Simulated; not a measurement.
# NH3, a composed functional: a self-consistent calculation at fixed positions

Program: an electronic-structure code (development build), plane waves with its own PAW datasets. The system is an isolated atom, molecule or cluster in a periodic box.

## Input

Lengths are in Å, energies in eV and positions fractional. Keys for the starting density, mixing and convergence are left out.

```yaml
crystal:
  lattice:
    - [8.552116, 0.0, 0.0]
    - [0.0, 8.674733, 0.0]
    - [0.0, 0.0, 7.679687]
  atoms:
    - { symbol: "N", position: [0.476312461, 0.514995048, 0.538733675] }
    - { symbol: H, position: [0.414211066, 0.591643776, 0.461266325] }
    - { symbol: H, position: [0.585788934, 0.499352061, 0.465116768] }
    - { symbol: H, position: [0.426482418, 0.408356224, 0.535274269] }
kpoints:
  mp_grid: { grid: [1, 1, 1], shift: [0, 0, 0] }
magnetization:
  spin_polarized: false
scf:
  occupations: { method: fermi_dirac }
hamiltonian:
  pseudopotentials: { kind: paw }
  xc:
    exchange: pbe
    correlation: pbe
    exx: { coeff: 0.242, omega: 0.248 }
basis:
  ecutwfc: 420
```

## Result

- Free energy: -432.4622 eV per cell, -108.1155 eV per atom (its zero depends on the PAW datasets)
- Valence electrons: 8
- k-points at the start of the run: 1
- Spin: not polarised

Electrons near each atom are the smooth valence density's integral over a sphere (radii in Å: N 1.02, H 0.66). The spheres may overlap, only waves up to 11 Å⁻¹ are summed, and the values aren't ionic charges.

| Atom | Electrons |
|---|---|
| N 1 | 5.34 |
| H 2 | 0.93 |
| H 3 | 0.83 |
| H 4 | 0.96 |

Long-wave Fourier components of the smooth valence density, as its integral over the cell times exp(-iG·r), in electrons:

| h k l | d, Å | Re | Im |
|---|---|---|---|
| 0 1 0 | 8.675 | -7.32 | 0.51 |
| 1 0 0 | 8.552 | -7.23 | -1.10 |
| 0 0 1 | 7.680 | -7.18 | 1.11 |
| 1 1 0 | 6.090 | 6.72 | 0.48 |
| 1 -1 0 | 6.090 | 6.54 | 1.41 |
| 0 1 1 | 5.750 | 6.58 | -1.49 |
| 0 1 -1 | 5.750 | 6.57 | 0.59 |
| 1 0 1 | 5.714 | 6.70 | -0.06 |
| 1 0 -1 | 5.714 | 6.28 | 2.05 |
| 1 1 1 | 4.772 | -6.24 | 0.49 |
| 1 1 -1 | 4.772 | -5.85 | -1.38 |
| 1 -1 1 | 4.772 | -6.09 | -0.21 |
| 1 -1 -1 | 4.772 | -5.67 | -2.30 |
| 0 2 0 | 4.337 | 5.64 | -0.85 |

This state isn't known to be the ground state.
